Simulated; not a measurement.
# Ba3In2Cl2O5, PBE: a self-consistent calculation at fixed positions

Program: an electronic-structure code (development build), plane waves with its own PAW datasets. The cell is strained, with displaced atoms. It was generated, and needn't be a real material.

## Input

Lengths are in Å, energies in eV and positions fractional. Keys for the starting density, mixing and convergence are left out.

```yaml
crystal:
  lattice:
    - [0.000631, 4.198072, 0.007651]
    - [4.196294, 0.000631, 0.05809]
    - [1.927528, 2.076838, -12.122707]
  atoms:
    - { symbol: Ba, position: [0.430599, 0.454298, 0.002913] }
    - { symbol: Ba, position: [0.35037, 0.264022, 0.321928] }
    - { symbol: Ba, position: [0.654457, 0.680448, 0.683288] }
    - { symbol: In, position: [0.077194, 0.071189, 0.836008] }
    - { symbol: In, position: [0.955775, 0.977981, 0.149565] }
    - { symbol: Cl, position: [0.222317, 0.262927, 0.585553] }
    - { symbol: Cl, position: [0.750978, 0.780386, 0.415112] }
    - { symbol: O, position: [0.614815, 0.069437, 0.808455] }
    - { symbol: O, position: [0.095959, 0.597221, 0.826479] }
    - { symbol: O, position: [0.393916, 0.853102, 0.167997] }
    - { symbol: O, position: [0.90041, 0.442851, 0.199541] }
    - { symbol: O, position: [0.019523, 0.996583, 0.99522] }
kpoints:
  mp_grid: { grid: [4, 4, 2], shift: [0.5, 0.0, 0.0] }
magnetization:
  spin_polarized: false
scf:
  occupations: { method: fermi_dirac }
  lower_state_search: "off"
hamiltonian:
  pseudopotentials: { kind: paw }
  xc: pbe
basis:
  ecutwfc: 420
```

## Result

- Free energy: -34051.7632 eV per cell, -2837.6469 eV per atom (its zero depends on the PAW datasets)
- Energy extrapolated to zero smearing: -34051.7632 eV per cell
- Valence electrons: 100
- k-points at the start of the run: 16
- Spin: not polarised

Electrons near each atom are the smooth valence density's integral over a sphere (radii in Å: Ba 1.40, In 1.40, Cl 1.28, O 0.95). The spheres may overlap, only waves up to 11 Å⁻¹ are summed, and the values aren't ionic charges.

| Atom | Electrons |
|---|---|
| Ba 1 | 7.41 |
| Ba 2 | 7.44 |
| Ba 3 | 7.47 |
| In 4 | 12.02 |
| In 5 | 12.09 |
| Cl 6 | 6.26 |
| Cl 7 | 6.27 |
| O 8 | 5.71 |
| O 9 | 5.70 |
| O 10 | 5.68 |
| O 11 | 5.64 |
| O 12 | 5.84 |

Long-wave Fourier components of the smooth valence density, as its integral over the cell times exp(-iG·r), in electrons:

| h k l | d, Å | Re | Im |
|---|---|---|---|
| 0 0 1 | 12.152 | 19.2 | 0.77 |
| 0 0 2 | 6.076 | -14.3 | -0.19 |
| 0 1 0 | 4.153 | 14.2 | -1.61 |
| 1 0 0 | 4.139 | 12.6 | -4.22 |
| 1 0 1 | 4.134 | 13.9 | -4.20 |
| 0 1 1 | 4.115 | 11.7 | -0.03 |
| 0 0 3 | 4.051 | -16.4 | -2.66 |
| 0 1 -1 | 3.768 | 8.43 | -0.43 |
| 1 0 -1 | 3.733 | 8.84 | -4.38 |
| 1 0 2 | 3.722 | 0.77 | -3.00 |
| 0 1 2 | 3.683 | 2.30 | 0.83 |
| 0 1 -2 | 3.221 | -6.29 | -1.33 |
| 1 0 -2 | 3.183 | -4.50 | -3.14 |
| 1 0 3 | 3.171 | -7.54 | 2.57 |

This state isn't known to be the ground state.
